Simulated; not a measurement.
# W2Mg2, PBE: a self-consistent calculation at fixed positions

Program: an electronic-structure code (development build), plane waves with its own PAW datasets. The cell is strained, with displaced atoms. It was generated, and needn't be a real material.

## Input

Lengths are in Å, energies in eV and positions fractional. Keys for the starting density, mixing and convergence are left out.

```yaml
crystal:
  lattice:
    - [4.561542, 0.02415, -0.043676]
    - [0.029208, 5.602394, -0.024963]
    - [-0.018292, -0.021553, 4.950681]
  atoms:
    - { symbol: W, position: [0.995271, 0.22625, 0.243997] }
    - { symbol: W, position: [0.02952, 0.82891, 0.746865] }
    - { symbol: Mg, position: [0.503847, 0.657273, 0.19314] }
    - { symbol: Mg, position: [0.495999, 0.329899, 0.754138] }
kpoints:
  mp_grid: { grid: [4, 3, 4], shift: [0.0, 0.0, 0.0] }
magnetization:
  spin_polarized: false
scf:
  occupations: { method: fermi_dirac }
  lower_state_search: "off"
hamiltonian:
  pseudopotentials: { kind: paw }
  xc: pbe
basis:
  ecutwfc: 420
```

## Result

- Free energy: -24607.1221 eV per cell, -6151.7805 eV per atom (its zero depends on the PAW datasets)
- Energy extrapolated to zero smearing: -24607.0250 eV per cell
- Valence electrons: 48
- k-points at the start of the run: 26
- Spin: not polarised

Electrons near each atom are the smooth valence density's integral over a sphere (radii in Å: W 1.40, Mg 1.40). The spheres may overlap, only waves up to 11 Å⁻¹ are summed, and the values aren't ionic charges.

| Atom | Electrons |
|---|---|
| W 1 | 11.73 |
| W 2 | 11.72 |
| Mg 3 | 8.71 |
| Mg 4 | 8.69 |

Long-wave Fourier components of the smooth valence density, as its integral over the cell times exp(-iG·r), in electrons:

| h k l | d, Å | Re | Im |
|---|---|---|---|
| 0 1 0 | 5.602 | -1.86 | -1.63 |
| 0 0 1 | 4.950 | 3.43 | 0.53 |
| 1 0 0 | 4.561 | 3.86 | -1.62 |
| 0 1 -1 | 3.725 | 2.16 | -1.57 |
| 0 1 1 | 3.693 | -5.36 | 4.77 |
| 1 1 0 | 3.555 | 14.4 | -1.48 |
| 1 -1 0 | 3.519 | 11.7 | 0.03 |
| 1 0 -1 | 3.377 | -4.73 | 0.69 |
| 1 0 1 | 3.333 | -0.55 | -0.51 |
| 1 1 -1 | 2.909 | 25.1 | -5.12 |
| 1 -1 -1 | 2.875 | -22.9 | 1.15 |
| 1 1 1 | 2.866 | -22.1 | 0.56 |
| 1 -1 1 | 2.862 | 25.8 | 3.25 |
| 0 2 0 | 2.801 | -16.1 | 3.04 |

This state isn't known to be the ground state.
